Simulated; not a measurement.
# ZnGeLi2, PBE: a self-consistent calculation at fixed positions

Program: an electronic-structure code (development build), plane waves with its own PAW datasets. The cell is strained, with displaced atoms. It was generated, and needn't be a real material.

## Input

Lengths are in Å, energies in eV and positions fractional. Keys for the starting density, mixing and convergence are left out.

```yaml
crystal:
  lattice:
    - [-0.007294, 3.014434, 3.021341]
    - [2.987699, -0.010366, 3.024413]
    - [2.969821, 2.999628, 0.007513]
  atoms:
    - { symbol: Zn, position: [0.714858, 0.786434, 0.751081] }
    - { symbol: Ge, position: [0.467017, 0.520177, 0.485175] }
    - { symbol: Li, position: [0.009983, 0.001363, 0.976457] }
    - { symbol: Li, position: [0.230618, 0.259201, 0.257947] }
kpoints:
  mp_grid: { grid: [5, 5, 5], shift: [0.0, 0.5, 0.5] }
magnetization:
  spin_polarized: false
scf:
  occupations: { method: fermi_dirac }
  lower_state_search: "off"
hamiltonian:
  pseudopotentials: { kind: paw }
  xc: pbe
basis:
  ecutwfc: 420
```

## Result

- Free energy: -8024.6087 eV per cell, -2006.1522 eV per atom (its zero depends on the PAW datasets)
- Energy extrapolated to zero smearing: -8024.6053 eV per cell
- Valence electrons: 32
- k-points at the start of the run: 63
- Spin: not polarised

Electrons near each atom are the smooth valence density's integral over a sphere (radii in Å: Zn 1.40, Ge 1.40, Li 1.40). The spheres may overlap, only waves up to 11 Å⁻¹ are summed, and the values aren't ionic charges.

| Atom | Electrons |
|---|---|
| Zn 1 | 11.49 |
| Ge 2 | 13.16 |
| Li 3 | 2.91 |
| Li 4 | 3.02 |

Long-wave Fourier components of the smooth valence density, as the integral over the cell of the density times exp(-iG·r), in electrons:

| h k l | d, Å | Re | Im |
|---|---|---|---|
| 0 1 0 | 3.481 | -6.48 | 8.17 |
| 1 0 0 | 3.477 | -10.1 | 4.56 |
| 1 1 1 | 3.465 | -8.50 | -8.72 |
| 0 0 1 | 3.454 | -8.50 | 6.38 |
| 1 1 0 | 3.019 | 1.24 | 0.59 |
| 1 0 1 | 3.012 | 1.03 | 1.11 |
| 0 1 1 | 2.982 | 1.47 | 2.11 |
| 2 1 1 | 2.134 | 16.6 | 4.41 |
| 0 1 -1 | 2.131 | 17.0 | -3.37 |
| 1 -1 0 | 2.128 | 16.2 | 5.58 |
| 1 2 1 | 2.126 | 17.1 | -1.22 |
| 1 0 -1 | 2.118 | 17.0 | 2.30 |
| 1 1 2 | 2.110 | 16.9 | 2.12 |
| 1 2 0 | 1.821 | -6.64 | -4.05 |

This state isn't known to be the ground state.
